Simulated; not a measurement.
# TeLi2, r2SCAN: a self-consistent calculation at fixed positions

Program: an electronic-structure code (development build), plane waves with its own PAW datasets. The cell matches entry 1010875 of the Crystallography Open Database, at 0.983 times its volume per atom.

## Input

Lengths are in Å, energies in eV and positions fractional. Keys for the starting density, mixing and convergence are left out.

```yaml
crystal:
  lattice:
    - [0.0, 3.23308571, 3.23308571]
    - [3.23308571, 0.0, 3.23308571]
    - [3.23308571, 3.23308571, 0.0]
  atoms:
    - { symbol: Te, position: [0.0, 0.0, 0.0] }
    - { symbol: Li, position: [0.25, 0.25, 0.25] }
    - { symbol: Li, position: [0.75, 0.75, 0.75] }
kpoints:
  mp_grid: { grid: [5, 5, 5], shift: [0.0, 0.0, 0.0] }
magnetization:
  spin_polarized: false
scf:
  occupations: { method: cold, width: 0.031 }
  lower_state_search: "off"
hamiltonian:
  pseudopotentials: { kind: paw }
  xc: r2scan
basis:
  ecutwfc: 500
```

## Result

- Free energy: -7408.6723 eV per cell, -2469.5574 eV per atom (its zero depends on the PAW datasets)
- Energy extrapolated to zero smearing: -7408.6723 eV per cell
- Valence electrons: 22
- k-points at the start of the run: 10
- Spin: not polarised

Electrons near each atom are the smooth valence density's integral over a sphere (radii in Å: Te 1.40, Li 1.40). The spheres may overlap, only waves up to 11 Å⁻¹ are summed, and the values aren't ionic charges.

| Atom | Electrons |
|---|---|
| Te 1 | 14.29 |
| Li 2 | 2.63 |
| Li 3 | 2.63 |

Long-wave Fourier components of the smooth valence density, as its integral over the cell times exp(-iG·r), in electrons:

| h k l | d, Å | Re | Im |
|---|---|---|---|
| 0 0 1 | 3.733 | 11.2 | 0.00 |
| 0 1 0 | 3.733 | 11.2 | 0.00 |
| 1 0 0 | 3.733 | 11.2 | 0.00 |
| 1 1 1 | 3.733 | 11.2 | 0.00 |
| 0 1 1 | 3.233 | 6.27 | 0.00 |
| 1 0 1 | 3.233 | 6.27 | 0.00 |
| 1 1 0 | 3.233 | 6.27 | 0.00 |
| 1 2 1 | 2.286 | 10.2 | 0.00 |
| 2 1 1 | 2.286 | 10.2 | 0.00 |
| 0 1 -1 | 2.286 | 10.2 | 0.00 |
| 1 0 -1 | 2.286 | 10.2 | 0.00 |
| 1 1 2 | 2.286 | 10.2 | 0.00 |
| 1 -1 0 | 2.286 | 10.2 | 0.00 |
| 0 1 2 | 1.950 | 5.68 | 0.00 |

This state isn't known to be the ground state.
